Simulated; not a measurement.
# Br6P2, r2SCAN: a self-consistent calculation at fixed positions

Program: an electronic-structure code (development build), plane waves with its own PAW datasets. The cell is a known structure type with other elements put in, then strained and with its atoms displaced. It was generated, and needn't be a real material.

## Input

Lengths are in Å, energies in eV and positions fractional. Keys for the starting density, mixing and convergence are left out.

```yaml
crystal:
  lattice:
    - [3.380758, 5.840068, -0.002245]
    - [3.379822, -5.839525, -0.013829]
    - [2.443629, -0.007015, -7.269815]
  atoms:
    - { symbol: Br, position: [0.772069, 0.764701, 0.745744] }
    - { symbol: Br, position: [0.223288, 0.263398, 0.238665] }
    - { symbol: Br, position: [0.436196, 0.104284, 0.797443] }
    - { symbol: Br, position: [0.892985, 0.531817, 0.242039] }
    - { symbol: Br, position: [0.593718, 0.896034, 0.229803] }
    - { symbol: Br, position: [0.104073, 0.420307, 0.762901] }
    - { symbol: P, position: [0.492745, 0.497171, 0.698526] }
    - { symbol: P, position: [0.53846, 0.563139, 0.307906] }
kpoints:
  mp_grid: { grid: [3, 3, 3], shift: [0.0, 0.5, 0.5] }
magnetization:
  spin_polarized: false
scf:
  occupations: { method: methfessel_paxton, width: 0.0315 }
  lower_state_search: "off"
hamiltonian:
  pseudopotentials: { kind: paw }
  xc: r2scan
basis:
  ecutwfc: 500
```

## Result

- Free energy: -18276.0965 eV per cell, -2284.5121 eV per atom (its zero depends on the PAW datasets)
- Energy extrapolated to zero smearing: -18276.0965 eV per cell
- Valence electrons: 52
- k-points at the start of the run: 14
- Spin: not polarised

Electrons near each atom are the smooth valence density's integral over a sphere (radii in Å: Br 1.40, P 1.39). The spheres may overlap, only waves up to 11 Å⁻¹ are summed, and the values aren't ionic charges.

| Atom | Electrons |
|---|---|
| Br 1 | 6.28 |
| Br 2 | 6.07 |
| Br 3 | 6.01 |
| Br 4 | 5.99 |
| Br 5 | 6.23 |
| Br 6 | 6.04 |
| P 7 | 4.67 |
| P 8 | 4.59 |

Long-wave Fourier components of the smooth valence density, as its integral over the cell times exp(-iG·r), in electrons:

| h k l | d, Å | Re | Im |
|---|---|---|---|
| 0 0 1 | 7.264 | 0.81 | -0.18 |
| 1 -1 0 | 5.840 | 7.60 | 2.82 |
| 1 0 0 | 5.617 | -6.17 | 1.50 |
| 0 1 0 | 5.613 | -8.34 | -0.45 |
| 0 1 1 | 5.209 | 4.04 | -0.50 |
| 1 0 1 | 5.206 | 2.88 | -1.75 |
| 1 -1 -1 | 4.556 | -5.16 | -1.15 |
| 1 -1 1 | 4.547 | -1.01 | -0.08 |
| 1 0 -1 | 3.941 | -0.69 | -0.37 |
| 0 1 -1 | 3.936 | 2.12 | -2.20 |
| 0 0 2 | 3.632 | -24.9 | 0.81 |
| 0 1 2 | 3.539 | 5.94 | 0.90 |
| 1 0 2 | 3.535 | 3.27 | -2.24 |
| 1 1 1 | 3.353 | -8.72 | 0.91 |

This state isn't known to be the ground state.
